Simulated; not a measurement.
# Br4Rb2I2PdCl, a composed functional: a self-consistent calculation at fixed positions

Program: an electronic-structure code (development build), plane waves with its own PAW datasets. The cell is a crystal's, with a point defect. It was generated, and needn't be a real material.

## Input

Lengths are in Å, energies in eV and positions fractional. Keys for the starting density, mixing and convergence are left out.

```yaml
crystal:
  lattice:
    - [-4.414269, 4.571887, 4.538403]
    - [4.539852, -4.671564, 4.74836]
    - [4.203183, 4.460478, -4.631308]
  atoms:
    - { symbol: Br, position: [0.174689, 0.196406, 0.400482] }
    - { symbol: Br, position: [0.165951, 0.782963, 0.993577] }
    - { symbol: Br, position: [0.794445, 0.807424, 0.618955] }
    - { symbol: Br, position: [0.774957, 0.180081, 0.988313] }
    - { symbol: Rb, position: [0.25792, 0.730033, 0.480421] }
    - { symbol: Rb, position: [0.767929, 0.246813, 0.496702] }
    - { symbol: I, position: [0.362737, 0.361416, 0.998483] }
    - { symbol: I, position: [0.638155, 0.627556, 0.970466] }
    - { symbol: Pd, position: [0.967874, 0.988253, 0.982049] }
    - { symbol: Cl, position: [0.088704, 0.432718, 0.994139] }
kpoints:
  mp_grid: { grid: [3, 3, 3], shift: [0.5, 0.5, 0.5] }
magnetization:
  spin_polarized: false
scf:
  occupations: { method: gaussian, width: 0.0345 }
  lower_state_search: "off"
hamiltonian:
  pseudopotentials: { kind: paw }
  xc: { exchange: rpbe, correlation: pbe }
basis:
  ecutwfc: 420
```

## Result

- Free energy: -40818.9922 eV per cell, -4081.8992 eV per atom (its zero depends on the PAW datasets)
- Energy extrapolated to zero smearing: -40818.9844 eV per cell
- Valence electrons: 105
- k-points at the start of the run: 14
- Spin: not polarised

Electrons near each atom are the smooth valence density's integral over a sphere (radii in Å: Br 1.40, Rb 1.40, I 1.40, Pd 1.40, Cl 1.28). The spheres may overlap, only waves up to 11 Å⁻¹ are summed, and the values aren't ionic charges.

| Atom | Electrons |
|---|---|
| Br 1 | 6.08 |
| Br 2 | 6.06 |
| Br 3 | 6.28 |
| Br 4 | 6.13 |
| Rb 5 | 7.44 |
| Rb 6 | 7.44 |
| I 7 | 15.11 |
| I 8 | 15.08 |
| Pd 9 | 17.38 |
| Cl 10 | 6.32 |

Long-wave Fourier components of the smooth valence density, as its integral over the cell times exp(-iG·r), in electrons:

| h k l | d, Å | Re | Im |
|---|---|---|---|
| 0 1 -1 | 6.536 | 0.15 | -1.22 |
| 0 1 0 | 6.446 | -2.34 | -1.57 |
| 1 -1 0 | 6.428 | 30.7 | 8.79 |
| 1 0 0 | 6.406 | 10.2 | 1.24 |
| 1 0 -1 | 6.279 | 11.7 | 0.95 |
| 0 0 1 | 6.133 | 39.4 | 5.04 |
| 1 1 -1 | 4.641 | 10.4 | 8.35 |
| 1 -1 1 | 4.512 | 34.3 | 6.84 |
| 1 -1 -1 | 4.367 | 33.9 | -2.95 |
| 0 2 -1 | 3.825 | 24.5 | 3.70 |
| 1 -2 1 | 3.784 | -4.88 | -2.50 |
| 1 -2 0 | 3.722 | -5.71 | -2.11 |
| 1 1 0 | 3.709 | 17.4 | 5.77 |
| 2 0 -1 | 3.704 | 20.8 | -2.07 |

This state isn't known to be the ground state.
